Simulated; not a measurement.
# Zn12Sc, r2SCAN: a self-consistent calculation at fixed positions

Program: an electronic-structure code (development build), plane waves with its own PAW datasets. The cell is strained, with displaced atoms. It was generated, and needn't be a real material.

## Input

Lengths are in Å, energies in eV and positions fractional. Keys for the starting density, mixing and convergence are left out.

```yaml
crystal:
  lattice:
    - [0.000988, -0.01208, 5.209397]
    - [4.457088, -4.497823, 2.615903]
    - [4.474526, 4.51625, -2.614208]
  atoms:
    - { symbol: Zn, position: [0.501943, 0.980269, 0.494699] }
    - { symbol: Zn, position: [0.468415, 0.54249, 0.969847] }
    - { symbol: Zn, position: [0.993227, 0.046386, 0.482363] }
    - { symbol: Zn, position: [0.906138, 0.551222, 0.92308] }
    - { symbol: Sc, position: [0.982528, 0.022137, 0.068785] }
    - { symbol: Zn, position: [0.039272, 0.352297, 0.419595] }
    - { symbol: Zn, position: [0.408349, 0.586388, 0.361321] }
    - { symbol: Zn, position: [0.977897, 0.63562, 0.623411] }
    - { symbol: Zn, position: [0.629605, 0.3584, 0.61788] }
    - { symbol: Zn, position: [0.426325, 0.785554, 0.838319] }
    - { symbol: Zn, position: [0.254218, 0.165201, 0.737951] }
    - { symbol: Zn, position: [0.509656, 0.205664, 0.234656] }
    - { symbol: Zn, position: [0.701812, 0.773418, 0.202237] }
kpoints:
  mp_grid: { grid: [4, 3, 3], shift: [0.5, 0.0, 0.0] }
magnetization:
  spin_polarized: false
scf:
  occupations: { method: fermi_dirac }
  lower_state_search: "off"
hamiltonian:
  pseudopotentials: { kind: paw }
  xc: r2scan
basis:
  ecutwfc: 500
```

## Result

- Free energy: -42044.5237 eV per cell, -3234.1941 eV per atom (its zero depends on the PAW datasets)
- Energy extrapolated to zero smearing: -42044.4600 eV per cell
- Valence electrons: 155
- k-points at the start of the run: 18
- Spin: not polarised

Electrons near each atom are the smooth valence density's integral over a sphere (radii in Å: Zn 1.40, Sc 1.40). The spheres may overlap, only waves up to 11 Å⁻¹ are summed, and the values aren't ionic charges.

| Atom | Electrons |
|---|---|
| Zn 1 | 11.44 |
| Zn 2 | 11.84 |
| Zn 3 | 11.86 |
| Zn 4 | 11.47 |
| Sc 5 | 9.30 |
| Zn 6 | 11.55 |
| Zn 7 | 11.32 |
| Zn 8 | 11.44 |
| Zn 9 | 11.46 |
| Zn 10 | 11.96 |
| Zn 11 | 11.69 |
| Zn 12 | 11.40 |
| Zn 13 | 11.42 |

Long-wave Fourier components of the smooth valence density, as its integral over the cell times exp(-iG·r), in electrons:

| h k l | d, Å | Re | Im |
|---|---|---|---|
| 0 0 1 | 6.353 | -16.1 | 1.82 |
| 0 1 0 | 6.327 | -7.67 | 1.41 |
| 1 1 -1 | 4.518 | -8.32 | 0.49 |
| 0 1 -1 | 4.501 | -5.91 | 25.7 |
| 1 1 0 | 4.501 | -5.56 | -12.3 |
| 1 0 0 | 4.500 | -11.3 | 1.50 |
| 1 0 -1 | 4.499 | -17.1 | -2.96 |
| 0 1 1 | 4.466 | -10.9 | 10.2 |
| 1 1 -2 | 3.192 | -2.87 | -8.84 |
| 1 2 -1 | 3.186 | 13.0 | 12.6 |
| 1 0 1 | 3.179 | 2.88 | 9.43 |
| 1 0 -2 | 3.179 | 1.76 | 12.7 |
| 0 0 2 | 3.177 | 10.3 | 6.34 |
| 1 1 1 | 3.174 | 17.4 | -6.92 |

This state isn't known to be the ground state.
